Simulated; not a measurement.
# Ge4N4O2, r2SCAN: a self-consistent calculation at fixed positions

Program: an electronic-structure code (development build), plane waves with its own PAW datasets. The cell is a known structure type with other elements put in, at an estimated volume, with no exact symmetry. It was generated, and needn't be a real material.

## Input

Lengths are in Å, energies in eV and positions fractional. Keys for the starting density, mixing and convergence are left out.

```yaml
crystal:
  lattice:
    - [4.69171182, 2.92712457, -0.11412747]
    - [4.66603479, -2.88553458, -0.01301369]
    - [0.06966361, 0.08973911, -5.33596206]
  atoms:
    - { symbol: Ge, position: [0.353199, 0.016669, 0.703045] }
    - { symbol: Ge, position: [0.678133, 0.000949, 0.183399] }
    - { symbol: Ge, position: [0.968511, 0.68808, 0.670375] }
    - { symbol: Ge, position: [0.01164, 0.316685, 0.132494] }
    - { symbol: "N", position: [0.329596, 0.041714, 0.328123] }
    - { symbol: "N", position: [0.675055, 0.947033, 0.856969] }
    - { symbol: "N", position: [0.897919, 0.656836, 0.311092] }
    - { symbol: "N", position: [0.046006, 0.345997, 0.862023] }
    - { symbol: O, position: [0.257496, 0.696351, 0.769686] }
    - { symbol: O, position: [0.719791, 0.236275, 0.26491] }
kpoints:
  mp_grid: { grid: [4, 4, 4], shift: [0.0, 0.0, 0.0] }
magnetization:
  spin_polarized: false
scf:
  occupations: { method: fermi_dirac, width: 0.0622 }
  lower_state_search: "off"
hamiltonian:
  pseudopotentials: { kind: paw }
  xc: r2scan
basis:
  ecutwfc: 500
```

## Result

- Free energy: -19882.2204 eV per cell, -1988.2220 eV per atom (its zero depends on the PAW datasets)
- Energy extrapolated to zero smearing: -19882.2204 eV per cell
- Valence electrons: 88
- k-points at the start of the run: 36
- Spin: not polarised

Electrons near each atom are the smooth valence density's integral over a sphere (radii in Å: Ge 1.40, N 1.02, O 0.95). The spheres may overlap, only waves up to 11 Å⁻¹ are summed, and the values aren't ionic charges.

| Atom | Electrons |
|---|---|
| Ge 1 | 13.29 |
| Ge 2 | 15.61 |
| Ge 3 | 13.97 |
| Ge 4 | 14.74 |
| N 5 | 4.81 |
| N 6 | 5.16 |
| N 7 | 4.95 |
| N 8 | 5.47 |
| O 9 | 5.70 |
| O 10 | 6.05 |

Long-wave Fourier components of the smooth valence density, as the integral over the cell of the density times exp(-iG·r), in electrons:

| h k l | d, Å | Re | Im |
|---|---|---|---|
| 0 0 1 | 5.332 | 5.71 | 0.78 |
| 1 0 0 | 4.954 | 13.2 | 3.97 |
| 0 1 0 | 4.918 | 16.1 | -1.06 |
| 1 1 0 | 4.678 | -27.7 | 3.05 |
| 1 0 1 | 3.710 | 24.5 | 6.29 |
| 0 1 -1 | 3.642 | 20.2 | -9.62 |
| 0 1 1 | 3.588 | -20.3 | -13.8 |
| 1 1 1 | 3.563 | -1.40 | -6.08 |
| 1 0 -1 | 3.554 | -17.7 | 5.38 |
| 1 1 -1 | 3.471 | -1.17 | -0.36 |
| 1 -1 0 | 2.905 | -24.6 | 1.27 |
| 2 1 0 | 2.757 | -27.5 | -1.97 |
| 1 2 0 | 2.738 | -27.4 | 1.21 |
| 0 0 2 | 2.666 | -32.5 | -14.9 |

This state isn't known to be the ground state.
